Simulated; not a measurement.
# BaTi6S8, r2SCAN: a self-consistent calculation at fixed positions

Program: an electronic-structure code (development build), plane waves with its own PAW datasets. The cell is a known structure type with other elements put in, then strained and with its atoms displaced. It was generated, and needn't be a real material.

## Input

Lengths are in Å, energies in eV and positions fractional. Keys for the starting density, mixing and convergence are left out.

```yaml
crystal:
  lattice:
    - [6.448199, 0.156649, -0.030493]
    - [0.318423, 6.579258, -0.014598]
    - [0.135183, 0.15107, 6.788641]
  atoms:
    - { symbol: Ba, position: [0.994226, 0.013807, 0.016111] }
    - { symbol: Ti, position: [0.223254, 0.569835, 0.419619] }
    - { symbol: Ti, position: [0.409361, 0.238926, 0.544237] }
    - { symbol: Ti, position: [0.549396, 0.423764, 0.221573] }
    - { symbol: Ti, position: [0.778899, 0.470029, 0.594064] }
    - { symbol: Ti, position: [0.552084, 0.760095, 0.438758] }
    - { symbol: Ti, position: [0.453656, 0.589328, 0.754779] }
    - { symbol: S, position: [0.11841, 0.411762, 0.74385] }
    - { symbol: S, position: [0.757248, 0.100995, 0.41783] }
    - { symbol: S, position: [0.38061, 0.721394, 0.120446] }
    - { symbol: S, position: [0.879667, 0.577891, 0.247242] }
    - { symbol: S, position: [0.272819, 0.853035, 0.608738] }
    - { symbol: S, position: [0.620319, 0.281776, 0.877266] }
    - { symbol: S, position: [0.226646, 0.266624, 0.267602] }
    - { symbol: S, position: [0.711695, 0.800941, 0.791055] }
kpoints:
  mp_grid: { grid: [3, 3, 3], shift: [0.0, 0.0, 0.5] }
magnetization:
  spin_polarized: false
scf:
  occupations: { method: fermi_dirac }
  lower_state_search: "off"
hamiltonian:
  pseudopotentials: { kind: paw }
  xc: r2scan
basis:
  ecutwfc: 500
```

## Result

- Free energy: -28256.3468 eV per cell, -1883.7565 eV per atom (its zero depends on the PAW datasets)
- Energy extrapolated to zero smearing: -28256.1650 eV per cell
- Valence electrons: 130
- k-points at the start of the run: 14
- Spin: not polarised

Electrons near each atom are the smooth valence density's integral over a sphere (radii in Å: Ba 1.40, Ti 1.40, S 1.32). The spheres may overlap, only waves up to 11 Å⁻¹ are summed, and the values aren't ionic charges.

| Atom | Electrons |
|---|---|
| Ba 1 | 7.39 |
| Ti 2 | 11.49 |
| Ti 3 | 11.18 |
| Ti 4 | 11.24 |
| Ti 5 | 11.11 |
| Ti 6 | 11.41 |
| Ti 7 | 11.62 |
| S 8 | 5.48 |
| S 9 | 5.34 |
| S 10 | 5.56 |
| S 11 | 5.44 |
| S 12 | 5.73 |
| S 13 | 5.49 |
| S 14 | 5.67 |
| S 15 | 5.48 |

Long-wave Fourier components of the smooth valence density, as its integral over the cell times exp(-iG·r), in electrons:

| h k l | d, Å | Re | Im |
|---|---|---|---|
| 0 0 1 | 6.790 | -28.8 | -0.26 |
| 0 1 0 | 6.568 | -31.9 | 3.21 |
| 1 0 0 | 6.433 | -28.7 | -1.79 |
| 1 1 0 | 4.771 | 13.8 | -2.71 |
| 0 1 1 | 4.768 | 10.9 | -1.36 |
| 1 0 1 | 4.703 | 9.49 | 2.97 |
| 0 1 -1 | 4.675 | 14.7 | -1.93 |
| 1 0 -1 | 4.637 | 16.2 | 6.00 |
| 1 -1 0 | 4.438 | 11.6 | 5.84 |
| 1 1 1 | 3.950 | 18.1 | -1.17 |
| 1 1 -1 | 3.859 | 6.46 | 1.29 |
| 1 -1 -1 | 3.721 | 8.61 | -0.31 |
| 1 -1 1 | 3.709 | 7.76 | -2.56 |
| 0 0 2 | 3.395 | -1.16 | -0.82 |

This state isn't known to be the ground state.
